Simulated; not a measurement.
# ZnNi, r2SCAN: a self-consistent calculation at fixed positions

Program: an electronic-structure code (development build), plane waves with its own PAW datasets. The cell matches entry 1523094 of the Crystallography Open Database, at 0.995 times its volume per atom.

## Input

Lengths are in Å, energies in eV and positions fractional. Keys for the starting density, mixing and convergence are left out.

```yaml
crystal:
  lattice:
    - [0.0, 2.701238, 2.701238]
    - [2.701238, 0.0, 2.701238]
    - [2.701238, 2.701238, 0.0]
  atoms:
    - { symbol: Zn, position: [0.25, 0.25, 0.25] }
    - { symbol: Ni, position: [0.0, 0.0, 0.0] }
kpoints:
  mp_grid: { grid: [6, 6, 6], shift: [0.0, 0.0, 0.0] }
magnetization:
  spin_polarized: false
scf:
  occupations: { method: gaussian, width: 0.016 }
  lower_state_search: "off"
hamiltonian:
  pseudopotentials: { kind: paw }
  xc: r2scan
basis:
  ecutwfc: 500
```

## Result

- Free energy: -9169.0480 eV per cell, -4584.5240 eV per atom (its zero depends on the PAW datasets)
- Energy extrapolated to zero smearing: -9169.0475 eV per cell
- Valence electrons: 30
- k-points at the start of the run: 16
- Spin: not polarised

Electrons near each atom are the smooth valence density's integral over a sphere (radii in Å: Zn 1.40, Ni 1.38). The spheres may overlap, only waves up to 11 Å⁻¹ are summed, and the values aren't ionic charges.

| Atom | Electrons |
|---|---|
| Zn 1 | 11.37 |
| Ni 2 | 17.46 |

Long-wave Fourier components of the smooth valence density, as its integral over the cell times exp(-iG·r), in electrons:

| h k l | d, Å | Re | Im |
|---|---|---|---|
| 0 0 1 | 3.119 | 13.8 | -8.59 |
| 0 1 0 | 3.119 | 13.8 | -8.59 |
| 1 0 0 | 3.119 | 13.8 | -8.59 |
| 1 1 1 | 3.119 | 13.8 | 8.59 |
| 0 1 1 | 2.701 | 5.00 | 0.00 |
| 1 0 1 | 2.701 | 5.00 | 0.00 |
| 1 1 0 | 2.701 | 5.00 | 0.00 |
| 0 1 -1 | 1.910 | 16.3 | 0.00 |
| 1 0 -1 | 1.910 | 16.3 | 0.00 |
| 1 1 2 | 1.910 | 16.3 | 0.00 |
| 1 2 1 | 1.910 | 16.3 | 0.00 |
| 1 -1 0 | 1.910 | 16.3 | 0.00 |
| 2 1 1 | 1.910 | 16.3 | 0.00 |
| 0 1 2 | 1.629 | 8.68 | 5.26 |

This state isn't known to be the ground state.
